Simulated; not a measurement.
# TbGa2Os2, PBE: a self-consistent calculation at fixed positions

Program: an electronic-structure code (development build), plane waves with its own PAW datasets. The cell is a known structure type with other elements put in, at an estimated volume. It was generated, and needn't be a real material.

## Input

Lengths are in Å, energies in eV and positions fractional. Keys for the starting density, mixing and convergence are left out.

```yaml
crystal:
  lattice:
    - [0.0, 4.148887, 0.0]
    - [4.148887, 0.0, 0.0]
    - [2.074444, 2.074444, -4.869206]
  atoms:
    - { symbol: Tb, position: [0.0, 0.0, 0.0] }
    - { symbol: Ga, position: [0.3783, 0.3783, 0.2434] }
    - { symbol: Ga, position: [0.6217, 0.6217, 0.7566] }
    - { symbol: Os, position: [0.75, 0.25, 0.5] }
    - { symbol: Os, position: [0.25, 0.75, 0.5] }
kpoints:
  mp_grid: { grid: [5, 5, 4], shift: [0.0, 0.0, 0.5] }
magnetization:
  spin_polarized: false
scf:
  occupations: { method: fermi_dirac, width: 0.0246 }
  lower_state_search: "off"
hamiltonian:
  pseudopotentials: { kind: paw }
  xc: pbe
basis:
  ecutwfc: 420
```

## Result

- Free energy: -40273.5991 eV per cell, -8054.7198 eV per atom (its zero depends on the PAW datasets)
- Energy extrapolated to zero smearing: -40273.5512 eV per cell
- Valence electrons: 77
- k-points at the start of the run: 30
- Spin: not polarised

Electrons near each atom are the smooth valence density's integral over a sphere (radii in Å: Tb 1.40, Ga 1.40, Os 1.40). The spheres may overlap, only waves up to 11 Å⁻¹ are summed, and the values aren't ionic charges.

| Atom | Electrons |
|---|---|
| Tb 1 | 16.97 |
| Ga 2 | 12.91 |
| Ga 3 | 12.91 |
| Os 4 | 15.05 |
| Os 5 | 15.05 |

Long-wave Fourier components of the smooth valence density, as its integral over the cell times exp(-iG·r), in electrons:

| h k l | d, Å | Re | Im |
|---|---|---|---|
| 0 0 1 | 4.869 | -9.38 | 0.00 |
| 0 1 1 | 3.817 | -1.10 | 0.00 |
| 1 0 1 | 3.817 | -1.10 | 0.00 |
| 0 1 0 | 3.817 | -1.10 | 0.00 |
| 1 0 0 | 3.817 | -1.10 | 0.00 |
| 1 1 1 | 2.934 | 11.7 | 0.00 |
| 1 -1 0 | 2.934 | 11.7 | 0.00 |
| 0 1 2 | 2.557 | 21.1 | 0.00 |
| 1 0 2 | 2.557 | 21.1 | 0.00 |
| 0 1 -1 | 2.557 | 21.1 | 0.00 |
| 1 0 -1 | 2.557 | 21.1 | 0.00 |
| 1 1 2 | 2.513 | 25.3 | 0.00 |
| 1 1 0 | 2.513 | 25.3 | 0.00 |
| 1 -1 1 | 2.513 | 25.3 | 0.00 |

A later search on this cell and these settings reached a state 3.8 meV per atom lower, so the state above isn't the ground state.
